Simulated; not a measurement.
# NaO3Fe2, a composed functional: a self-consistent calculation at fixed positions

Program: an electronic-structure code (development build), plane waves with its own PAW datasets. The cell is strained, with displaced atoms. It was generated, and needn't be a real material.

## Input

Lengths are in Å, energies in eV and positions fractional. Keys for the starting density, mixing and convergence are left out.

```yaml
crystal:
  lattice:
    - [3.09909, -0.080569, 0.037879]
    - [-1.61932, 2.668903, -0.00838]
    - [0.096693, 0.031125, 7.476783]
  atoms:
    - { symbol: Na, position: [0.992847, 0.991982, 0.503124] }
    - { symbol: O, position: [0.327912, 0.655979, 0.66422] }
    - { symbol: O, position: [0.68282, 0.341943, 0.334314] }
    - { symbol: O, position: [0.054014, 0.037673, 0.992733] }
    - { symbol: Fe, position: [0.296676, 0.651034, 0.171982], spin: 4.0 }
    - { symbol: Fe, position: [0.672291, 0.328629, 0.831741], spin: 4.0 }
kpoints:
  mp_grid: { grid: [4, 4, 1], shift: [0, 0, 0] }
magnetization:
  spin_polarized: true
scf:
  occupations: { method: fermi_dirac }
hamiltonian:
  pseudopotentials: { kind: paw }
  xc:
    exchange: pbe
    correlation: pbe
    exx: [{ coeff: 0.39, omega: 0.584 }, { coeff: 0.118 }]
basis:
  ecutwfc: 420
```

## Result

The hybrid ran on the mesh above. Its free energy and density were then corrected to a 7×7×3 mesh, by adding the change that a PBE run showed between the two meshes.

- Free energy: -12146.7121 eV per cell, -2024.4520 eV per atom (its zero depends on the PAW datasets)
- Valence electrons: 59
- k-points at the start of the run: 10
- Spin: collinear
- Total spin moment of the cell: about 9.0 μB

Electrons near each atom are the smooth valence density's integral over a sphere (radii in Å: Na 1.40, O 0.95, Fe 1.40). The spheres may overlap, only waves up to 11 Å⁻¹ are summed, and the values aren't ionic charges. The spin moments are the program's own, from other spheres that don't overlap.

| Atom | Electrons | Spin moment, μB |
|---|---|---|
| Na 1 | 9.06 | 0.00 |
| O 2 | 5.71 | 0.34 |
| O 3 | 5.73 | 0.28 |
| O 4 | 5.77 | 0.28 |
| Fe 5 | 15.31 | 3.67 |
| Fe 6 | 15.29 | 3.90 |

Long-wave Fourier components of the smooth valence density, as its integral over the cell times exp(-iG·r), in electrons:

| h k l | d, Å | Re | Im |
|---|---|---|---|
| 0 0 1 | 7.475 | 5.61 | 0.17 |
| 0 0 2 | 3.737 | -5.99 | 0.39 |
| 1 -1 0 | 2.730 | -6.05 | -0.68 |
| 0 1 0 | 2.626 | -5.21 | -1.35 |
| 1 0 0 | 2.607 | -1.26 | -1.73 |
| 1 -1 1 | 2.579 | 2.62 | 0.33 |
| 1 -1 -1 | 2.550 | -14.4 | -1.99 |
| 0 0 3 | 2.492 | -14.4 | 1.71 |
| 0 1 1 | 2.485 | 3.95 | -0.40 |
| 1 0 1 | 2.482 | -14.3 | -3.24 |
| 0 1 -1 | 2.470 | -14.4 | -3.03 |
| 1 0 -1 | 2.442 | 5.54 | -0.37 |
| 1 -1 2 | 2.223 | 34.5 | -0.32 |
| 1 -1 -2 | 2.186 | -1.20 | -0.83 |

This state isn't known to be the ground state.
